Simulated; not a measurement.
# Pd2, PBE: a self-consistent calculation at fixed positions

Program: an electronic-structure code (development build), plane waves with its own PAW datasets. The system is an isolated atom, molecule or cluster in a periodic box.

## Input

Lengths are in Å, energies in eV and positions fractional. Keys for the starting density, mixing and convergence are left out.

```yaml
crystal:
  lattice:
    - [10.798952, 0.0, 0.0]
    - [0.0, 6.778498, 0.0]
    - [0.0, 0.0, 9.156619]
  atoms:
    - { symbol: Pd, position: [0.170764, 0.129286, 0.31374] }
    - { symbol: Pd, position: [0.432762, 0.036622, 0.263002] }
kpoints:
  mp_grid: { grid: [1, 1, 1], shift: [0.0, 0.0, 0.0] }
magnetization:
  spin_polarized: false
scf:
  occupations: { method: fermi_dirac }
  lower_state_search: "off"
hamiltonian:
  pseudopotentials: { kind: paw }
  xc: pbe
basis:
  ecutwfc: 420
```

## Result

- Free energy: -13939.3095 eV per cell, -6969.6548 eV per atom (its zero depends on the PAW datasets)
- Energy extrapolated to zero smearing: -13939.1375 eV per cell
- Valence electrons: 36
- k-points at the start of the run: 1
- Spin: not polarised

Electrons near each atom are the smooth valence density's integral over a sphere (radii in Å: Pd 1.40). The spheres may overlap, only waves up to 11 Å⁻¹ are summed, and the values aren't ionic charges.

| Atom | Electrons |
|---|---|
| Pd 1 | 16.90 |
| Pd 2 | 16.90 |

Long-wave Fourier components of the smooth valence density, as its integral over the cell times exp(-iG·r), in electrons:

| h k l | d, Å | Re | Im |
|---|---|---|---|
| 1 0 0 | 10.799 | -7.56 | -22.4 |
| 0 0 1 | 9.157 | -8.06 | -32.8 |
| 1 0 1 | 6.984 | -22.0 | 14.0 |
| 1 0 -1 | 6.984 | 18.3 | -1.55 |
| 0 1 0 | 6.779 | 27.2 | -15.6 |
| 1 1 0 | 5.741 | -20.4 | -18.1 |
| 1 -1 0 | 5.741 | 2.74 | -13.8 |
| 0 1 1 | 5.448 | -19.4 | -20.3 |
| 0 1 -1 | 5.448 | 8.56 | 29.7 |
| 2 0 0 | 5.399 | 1.71 | -1.31 |
| 1 1 1 | 4.864 | -13.1 | 24.9 |
| 1 1 -1 | 4.864 | 19.2 | -13.3 |
| 1 -1 1 | 4.864 | -17.5 | 0.79 |
| 1 -1 -1 | 4.864 | 8.12 | 3.80 |

This state isn't known to be the ground state.
